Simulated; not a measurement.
# Os3Dy, a composed functional +U: a self-consistent calculation at fixed positions

Program: an electronic-structure code (development build), plane waves with its own PAW datasets. The cell is a known structure type with other elements put in, at an estimated volume. It was generated, and needn't be a real material.

## Input

Lengths are in Å, energies in eV and positions fractional. Keys for the starting density, mixing and convergence are left out.

```yaml
crystal:
  lattice:
    - [3.877032, 0.0, 0.0]
    - [0.0, 3.877032, 0.0]
    - [0.0, 0.0, 3.877032]
  atoms:
    - { symbol: Os, position: [0.0, 0.5, 0.5] }
    - { symbol: Os, position: [0.5, 0.0, 0.5] }
    - { symbol: Os, position: [0.5, 0.5, 0.0] }
    - { symbol: Dy, position: [0.0, 0.0, 0.0] }
kpoints:
  mp_grid: { grid: [5, 5, 5], shift: [0.0, 0.0, 0.0] }
magnetization:
  spin_polarized: false
scf:
  occupations: { method: cold, width: 0.1207 }
hamiltonian:
  pseudopotentials: { kind: paw }
  xc: { exchange: r2scan, correlation: pbesol }
  hubbard:
    projectors: all-electron-ortho-atomic
    sites: [{ species: Dy, l: f, u_eff: 6.37 }]
basis:
  ecutwfc: 500
```

## Result

- Free energy: -44851.8448 eV per cell, -11212.9612 eV per atom (its zero depends on the PAW datasets)
- Energy extrapolated to zero smearing: -44851.8452 eV per cell
- Valence electrons: 68
- k-points at the start of the run: 63 (the crystal's symmetry wasn't imposed)
- Spin: not polarised

Electrons near each atom are the smooth valence density's integral over a sphere (radii in Å: Os 1.40, Dy 1.40). The spheres may overlap, only waves up to 11 Å⁻¹ are summed, and the values aren't ionic charges.

| Atom | Electrons |
|---|---|
| Os 1 | 15.25 |
| Os 2 | 15.25 |
| Os 3 | 15.25 |
| Dy 4 | 18.67 |

Eigenvalues of the Hubbard occupation matrices (for one spin):

- Dy 4 4f: 0.01 0.03 0.51 0.99 1.00 1.00 1.00

Long-wave Fourier components of the smooth valence density, as its integral over the cell times exp(-iG·r), in electrons:

| h k l | d, Å | Re | Im |
|---|---|---|---|
| 0 0 1 | 3.877 | 3.56 | 0.00 |
| 0 1 0 | 3.877 | 3.56 | 0.00 |
| 1 0 0 | 3.877 | 3.56 | 0.00 |
| 0 1 1 | 2.741 | 3.41 | 0.00 |
| 0 1 -1 | 2.741 | 3.45 | 0.00 |
| 1 0 1 | 2.741 | 3.42 | 0.00 |
| 1 0 -1 | 2.741 | 3.42 | 0.00 |
| 1 1 0 | 2.741 | 3.45 | 0.00 |
| 1 -1 0 | 2.741 | 3.41 | 0.00 |
| 1 1 1 | 2.238 | 28.3 | 0.00 |
| 1 1 -1 | 2.238 | 28.4 | 0.00 |
| 1 -1 1 | 2.238 | 28.3 | 0.00 |
| 1 -1 -1 | 2.238 | 28.3 | 0.00 |
| 0 0 2 | 1.938 | 22.4 | 0.00 |

This state isn't known to be the ground state.
